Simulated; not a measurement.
# AuI6Sn, PBE: a self-consistent calculation at fixed positions

Program: an electronic-structure code (development build), plane waves with its own PAW datasets. The cell is a known structure type with other elements put in, then strained and with its atoms displaced. It was generated, and needn't be a real material.

## Input

Lengths are in Å, energies in eV and positions fractional. Keys for the starting density, mixing and convergence are left out.

```yaml
crystal:
  lattice:
    - [7.415581, 0.007433, -0.032084]
    - [-3.701353, 6.471613, 0.056459]
    - [-3.733942, 2.195888, 6.718765]
  atoms:
    - { symbol: Au, position: [0.507442, 0.485116, 0.518828] }
    - { symbol: I, position: [0.421376, 0.012519, 0.280329] }
    - { symbol: I, position: [0.082544, 0.22952, 0.248256] }
    - { symbol: I, position: [0.830798, 0.594653, 0.257028] }
    - { symbol: I, position: [0.569098, 0.051654, 0.692435] }
    - { symbol: I, position: [0.000385, 0.858664, 0.744929] }
    - { symbol: I, position: [0.16086, 0.388152, 0.799082] }
    - { symbol: Sn, position: [0.00624, 0.029644, 0.009777] }
kpoints:
  mp_grid: { grid: [3, 3, 3], shift: [0.5, 0.5, 0.5] }
magnetization:
  spin_polarized: false
scf:
  occupations: { method: fermi_dirac }
  lower_state_search: "off"
hamiltonian:
  pseudopotentials: { kind: paw }
  xc: pbe
basis:
  ecutwfc: 420
```

## Result

- Free energy: -64248.6018 eV per cell, -8031.0752 eV per atom (its zero depends on the PAW datasets)
- Energy extrapolated to zero smearing: -64248.5055 eV per cell
- Valence electrons: 135
- k-points at the start of the run: 14
- Spin: not polarised

Electrons near each atom are the smooth valence density's integral over a sphere (radii in Å: Au 1.40, I 1.40, Sn 1.40). The spheres may overlap, only waves up to 11 Å⁻¹ are summed, and the values aren't ionic charges.

| Atom | Electrons |
|---|---|
| Au 1 | 17.50 |
| I 2 | 15.06 |
| I 3 | 15.11 |
| I 4 | 15.03 |
| I 5 | 15.01 |
| I 6 | 15.03 |
| I 7 | 15.23 |
| Sn 8 | 12.41 |

Long-wave Fourier components of the smooth valence density, as its integral over the cell times exp(-iG·r), in electrons:

| h k l | d, Å | Re | Im |
|---|---|---|---|
| 0 0 1 | 6.689 | -9.35 | -0.15 |
| 1 -1 -1 | 6.147 | 17.4 | 9.73 |
| 0 1 0 | 6.140 | 11.3 | -14.0 |
| 1 0 0 | 6.130 | 11.4 | -7.38 |
| 0 1 1 | 5.471 | 11.5 | 2.27 |
| 1 0 -1 | 5.423 | 31.3 | -6.15 |
| 1 -1 0 | 5.380 | 22.0 | -6.59 |
| 1 -1 -2 | 3.981 | 27.7 | 6.53 |
| 1 0 1 | 3.955 | 35.1 | -5.66 |
| 0 1 -1 | 3.942 | 18.8 | -6.13 |
| 1 1 0 | 3.734 | -15.4 | -1.71 |
| 1 -2 -1 | 3.727 | -6.08 | -1.52 |
| 2 -1 -1 | 3.708 | 0.69 | 2.89 |
| 0 1 2 | 3.430 | -13.3 | -4.36 |

This state isn't known to be the ground state.
